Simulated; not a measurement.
# O2LuCr, a composed functional: a self-consistent calculation at fixed positions

Program: an electronic-structure code (development build), plane waves with its own PAW datasets. The cell is a known structure type with other elements put in, then strained and with its atoms displaced. It was generated, and needn't be a real material.

## Input

Lengths are in Å, energies in eV and positions fractional. Keys for the starting density, mixing and convergence are left out.

```yaml
crystal:
  lattice:
    - [3.133637, 0.021064, -0.037855]
    - [-1.548577, 2.763219, 0.009773]
    - [-0.074931, -1.866691, 5.166362]
  atoms:
    - { symbol: O, position: [0.198204, 0.41822, 0.702102] }
    - { symbol: O, position: [0.702989, 0.471344, 0.240256] }
    - { symbol: Lu, position: [0.990435, 0.97623, 0.965878] }
    - { symbol: Cr, position: [0.514034, 0.000664, 0.486322], spin: 3.0 }
kpoints:
  mp_grid: { grid: [7, 7, 4], shift: [0, 0, 0] }
magnetization:
  spin_polarized: true
scf:
  occupations: { method: fermi_dirac, width: 0.1166 }
hamiltonian:
  pseudopotentials: { kind: paw }
  xc: { exchange: pbe, correlation: pbe, exx: { coeff: 0.361 } }
basis:
  ecutwfc: 420
```

## Result

- Free energy: -19243.5079 eV per cell, -4810.8770 eV per atom (its zero depends on the PAW datasets)
- Energy extrapolated to zero smearing: -19243.5065 eV per cell
- Valence electrons: 51
- k-points at the start of the run: 99
- Spin: collinear
- Total spin moment of the cell: about 3.0 μB

Electrons near each atom are the smooth valence density's integral over a sphere (radii in Å: O 0.95, Lu 1.40, Cr 1.40). The spheres may overlap, only waves up to 11 Å⁻¹ are summed, and the values aren't ionic charges. The spin moments are the program's own, from other spheres that don't overlap.

| Atom | Electrons | Spin moment, μB |
|---|---|---|
| O 1 | 5.83 | 0.03 |
| O 2 | 5.78 | 0.02 |
| Lu 3 | 23.31 | -0.15 |
| Cr 4 | 13.45 | 2.98 |

Long-wave Fourier components of the smooth valence density, as its integral over the cell times exp(-iG·r), in electrons:

| h k l | d, Å | Re | Im |
|---|---|---|---|
| 0 0 1 | 5.159 | 7.86 | 3.35 |
| 0 1 -1 | 2.733 | 7.08 | -0.39 |
| 1 0 0 | 2.690 | 7.40 | 1.84 |
| 1 -1 0 | 2.680 | 8.50 | -0.77 |
| 1 0 -1 | 2.606 | 15.9 | -4.92 |
| 0 1 0 | 2.606 | 16.6 | -0.50 |
| 0 0 2 | 2.579 | 15.3 | 5.21 |
| 1 -1 1 | 2.546 | 15.8 | 0.72 |
| 0 1 -2 | 2.261 | 28.0 | -5.31 |
| 1 -1 -1 | 2.240 | 27.5 | -6.93 |
| 1 0 1 | 2.213 | 26.9 | 6.99 |
| 1 0 -2 | 2.078 | 6.91 | -2.95 |
| 0 1 1 | 2.059 | 6.71 | 4.95 |
| 1 -1 2 | 2.022 | 5.76 | 3.77 |

This state isn't known to be the ground state.
